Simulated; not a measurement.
# PbCu6O8, revPBE: a self-consistent calculation at fixed positions

Program: an electronic-structure code (development build), plane waves with its own PAW datasets. The cell is a slab in vacuum. It was generated, and needn't be a real material.

## Input

Lengths are in Å, energies in eV and positions fractional. Keys for the starting density, mixing and convergence are left out.

```yaml
crystal:
  lattice:
    - [5.925175, 0.0, 0.0]
    - [-2.777489, 10.050876, 0.0]
    - [0.0, 0.0, 13.007436]
  atoms:
    - { symbol: Pb, position: [0.238354, 0.594249, 0.171116] }
    - { symbol: Cu, position: [0.602992, 0.828227, 0.07744] }
    - { symbol: Cu, position: [0.737586, 0.096594, 0.172432] }
    - { symbol: Cu, position: [0.243602, 0.096885, 0.169937] }
    - { symbol: Cu, position: [0.103174, 0.827269, 0.074878] }
    - { symbol: Cu, position: [0.733279, 0.597622, 0.172704] }
    - { symbol: Cu, position: [0.099493, 0.326737, 0.074581] }
    - { symbol: O, position: [0.4181, 0.961886, 0.119862] }
    - { symbol: O, position: [0.783773, 0.687962, 0.029716] }
    - { symbol: O, position: [0.78493, 0.189696, 0.028066] }
    - { symbol: O, position: [0.28216, 0.191402, 0.023584] }
    - { symbol: O, position: [0.423823, 0.466117, 0.119059] }
    - { symbol: O, position: [0.9139, 0.458767, 0.12366] }
    - { symbol: O, position: [0.287777, 0.689621, 0.027177] }
    - { symbol: O, position: [0.920552, 0.957976, 0.121698] }
kpoints:
  mp_grid: { grid: [3, 2, 1], shift: [0.0, 0.5, 0.0] }
magnetization:
  spin_polarized: false
scf:
  occupations: { method: fermi_dirac }
  lower_state_search: "off"
hamiltonian:
  pseudopotentials: { kind: paw }
  xc: revpbe
basis:
  ecutwfc: 420
```

## Result

- Free energy: -56217.7116 eV per cell, -3747.8474 eV per atom (its zero depends on the PAW datasets)
- Energy extrapolated to zero smearing: -56217.4499 eV per cell
- Valence electrons: 176
- k-points at the start of the run: 3
- Spin: not polarised

Electrons near each atom are the smooth valence density's integral over a sphere (radii in Å: Pb 1.40, Cu 1.40, O 0.95). The spheres may overlap, only waves up to 11 Å⁻¹ are summed, and the values aren't ionic charges.

| Atom | Electrons |
|---|---|
| Pb 1 | 12.28 |
| Cu 2 | 18.36 |
| Cu 3 | 18.16 |
| Cu 4 | 18.17 |
| Cu 5 | 18.37 |
| Cu 6 | 18.28 |
| Cu 7 | 18.28 |
| O 8 | 5.52 |
| O 9 | 5.39 |
| O 10 | 5.29 |
| O 11 | 5.29 |
| O 12 | 5.54 |
| O 13 | 5.51 |
| O 14 | 5.50 |
| O 15 | 5.51 |

Long-wave Fourier components of the smooth valence density, as the integral over the cell of the density times exp(-iG·r), in electrons:

| h k l | d, Å | Re | Im |
|---|---|---|---|
| 0 0 1 | 13.007 | 123 | -107 |
| 0 1 0 | 10.051 | 12.8 | 13.1 |
| 0 1 1 | 7.953 | 14.7 | 4.61 |
| 0 1 -1 | 7.953 | 4.73 | 20.1 |
| 0 0 2 | 6.504 | 17.6 | -128 |
| 1 0 0 | 5.711 | 12.1 | -3.96 |
| 1 -1 0 | 5.654 | 6.43 | 12.4 |
| 0 1 2 | 5.460 | 12.1 | -0.84 |
| 0 1 -2 | 5.460 | -7.81 | 20.8 |
| 1 0 1 | 5.229 | 12.9 | -11.0 |
| 1 0 -1 | 5.229 | 9.71 | -1.65 |
| 1 -1 1 | 5.186 | 7.93 | 8.00 |
| 1 -1 -1 | 5.186 | 0.60 | 17.0 |
| 0 2 0 | 5.025 | -3.54 | -20.5 |

This state isn't known to be the ground state.
